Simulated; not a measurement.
# Sb10Hf2, r2SCAN: a self-consistent calculation at fixed positions

Program: an electronic-structure code (development build), plane waves with its own PAW datasets. The cell is a crystal's, with a point defect. It was generated, and needn't be a real material.

## Input

Lengths are in Å, energies in eV and positions fractional. Keys for the starting density, mixing and convergence are left out.

```yaml
crystal:
  lattice:
    - [3.789421, -0.014252, 0.031792]
    - [1.920694, -7.018644, 0.035813]
    - [-0.10983, 0.03774, -13.079051]
  atoms:
    - { symbol: Sb, position: [0.67814, 0.670225, 0.747452] }
    - { symbol: Sb, position: [0.333498, 0.33335, 0.248289] }
    - { symbol: Hf, position: [0.212873, 0.585558, 0.563221] }
    - { symbol: Sb, position: [0.79173, 0.413829, 0.062344] }
    - { symbol: Sb, position: [0.80575, 0.412238, 0.431036] }
    - { symbol: Sb, position: [0.215706, 0.590317, 0.934492] }
    - { symbol: Sb, position: [0.329291, 0.370275, 0.746699] }
    - { symbol: Hf, position: [0.684064, 0.626616, 0.249197] }
    - { symbol: Sb, position: [0.924057, 0.1374, 0.851983] }
    - { symbol: Sb, position: [0.090199, 0.853457, 0.352448] }
    - { symbol: Sb, position: [0.056836, 0.863674, 0.147851] }
    - { symbol: Sb, position: [0.913797, 0.145578, 0.644116] }
kpoints:
  mp_grid: { grid: [5, 3, 2], shift: [0.5, 0.0, 0.0] }
magnetization:
  spin_polarized: false
scf:
  occupations: { method: fermi_dirac }
  lower_state_search: "off"
hamiltonian:
  pseudopotentials: { kind: paw }
  xc: r2scan
basis:
  ecutwfc: 500
```

## Result

- Free energy: -96452.0346 eV per cell, -8037.6696 eV per atom (its zero depends on the PAW datasets)
- Energy extrapolated to zero smearing: -96451.8790 eV per cell
- Valence electrons: 202
- k-points at the start of the run: 16
- Spin: not polarised

Electrons near each atom are the smooth valence density's integral over a sphere (radii in Å: Sb 1.40, Hf 1.40). The spheres may overlap, only waves up to 11 Å⁻¹ are summed, and the values aren't ionic charges.

| Atom | Electrons |
|---|---|
| Sb 1 | 13.17 |
| Sb 2 | 13.17 |
| Hf 3 | 23.81 |
| Sb 4 | 13.17 |
| Sb 5 | 13.26 |
| Sb 6 | 13.11 |
| Sb 7 | 13.42 |
| Hf 8 | 24.26 |
| Sb 9 | 13.11 |
| Sb 10 | 13.21 |
| Sb 11 | 13.15 |
| Sb 12 | 13.14 |

Long-wave Fourier components of the smooth valence density, as its integral over the cell times exp(-iG·r), in electrons:

| h k l | d, Å | Re | Im |
|---|---|---|---|
| 0 0 1 | 13.078 | -10.4 | -7.15 |
| 0 1 0 | 7.011 | -59.6 | 13.0 |
| 0 0 2 | 6.539 | -34.0 | -7.97 |
| 0 1 -1 | 6.194 | -13.9 | -8.82 |
| 0 1 1 | 6.165 | 31.5 | -0.08 |
| 0 1 -2 | 4.795 | -9.32 | -9.92 |
| 0 1 2 | 4.769 | -4.05 | 2.16 |
| 0 0 3 | 4.359 | -2.45 | 19.0 |
| 0 1 -3 | 3.711 | 17.3 | 11.7 |
| 0 1 3 | 3.693 | -15.4 | -15.7 |
| 1 1 0 | 3.665 | 30.3 | 1.11 |
| 1 0 0 | 3.651 | 26.5 | 0.90 |
| 1 1 -1 | 3.545 | 14.7 | -12.5 |
| 1 0 -1 | 3.530 | -14.6 | 5.89 |

This state isn't known to be the ground state.
